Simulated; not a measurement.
# NaRhRb2F6, r2SCAN: a self-consistent calculation at fixed positions

Program: an electronic-structure code (development build), plane waves with its own PAW datasets. The cell is strained, with displaced atoms. It was generated, and needn't be a real material.

## Input

Lengths are in Å, energies in eV and positions fractional. Keys for the starting density, mixing and convergence are left out.

```yaml
crystal:
  lattice:
    - [0.018397, 4.317103, 4.172108]
    - [4.092146, 0.109876, 4.08063]
    - [4.193143, 4.326622, 0.008879]
  atoms:
    - { symbol: Na, position: [0.476003, 0.50795, 0.499681] }
    - { symbol: Rh, position: [0.017707, 0.001682, 0.988006] }
    - { symbol: Rb, position: [0.242817, 0.249754, 0.240895] }
    - { symbol: Rb, position: [0.749128, 0.773086, 0.760738] }
    - { symbol: F, position: [0.770817, 0.182123, 0.236572] }
    - { symbol: F, position: [0.255007, 0.757364, 0.258306] }
    - { symbol: F, position: [0.257804, 0.790706, 0.737985] }
    - { symbol: F, position: [0.724133, 0.241378, 0.78011] }
    - { symbol: F, position: [0.24136, 0.260377, 0.751677] }
    - { symbol: F, position: [0.770665, 0.764124, 0.212968] }
kpoints:
  mp_grid: { grid: [4, 4, 4], shift: [0.0, 0.5, 0.5] }
magnetization:
  spin_polarized: false
scf:
  occupations: { method: fermi_dirac }
  lower_state_search: "off"
hamiltonian:
  pseudopotentials: { kind: paw }
  xc: r2scan
basis:
  ecutwfc: 500
```

## Result

- Free energy: -19326.2400 eV per cell, -1932.6240 eV per atom (its zero depends on the PAW datasets)
- Energy extrapolated to zero smearing: -19326.2395 eV per cell
- Valence electrons: 86
- k-points at the start of the run: 32
- Spin: not polarised

Electrons near each atom are the smooth valence density's integral over a sphere (radii in Å: Na 1.40, Rh 1.40, Rb 1.40, F 0.96). The spheres may overlap, only waves up to 11 Å⁻¹ are summed, and the values aren't ionic charges.

| Atom | Electrons |
|---|---|
| Na 1 | 8.82 |
| Rh 2 | 16.75 |
| Rb 3 | 7.49 |
| Rb 4 | 7.49 |
| F 5 | 6.84 |
| F 6 | 6.72 |
| F 7 | 6.79 |
| F 8 | 6.70 |
| F 9 | 6.76 |
| F 10 | 6.74 |

Long-wave Fourier components of the smooth valence density, as its integral over the cell times exp(-iG·r), in electrons:

| h k l | d, Å | Re | Im |
|---|---|---|---|
| 1 1 1 | 4.867 | 6.66 | -0.94 |
| 0 0 1 | 4.857 | 9.25 | 1.11 |
| 1 0 0 | 4.843 | 6.69 | -2.88 |
| 0 1 0 | 4.702 | 11.9 | 0.58 |
| 1 0 1 | 4.265 | 21.2 | 1.93 |
| 0 1 1 | 4.132 | 22.1 | -1.62 |
| 1 1 0 | 4.120 | 20.6 | 1.94 |
| 1 1 2 | 3.011 | 14.9 | 1.98 |
| 2 1 1 | 3.000 | 13.8 | -0.06 |
| 1 0 -1 | 2.948 | 14.2 | 4.74 |
| 0 1 -1 | 2.928 | 13.9 | -1.05 |
| 1 -1 0 | 2.926 | 14.8 | 2.58 |
| 1 2 1 | 2.888 | 15.8 | -2.20 |
| 2 1 2 | 2.589 | 8.05 | -2.37 |

This state isn't known to be the ground state.
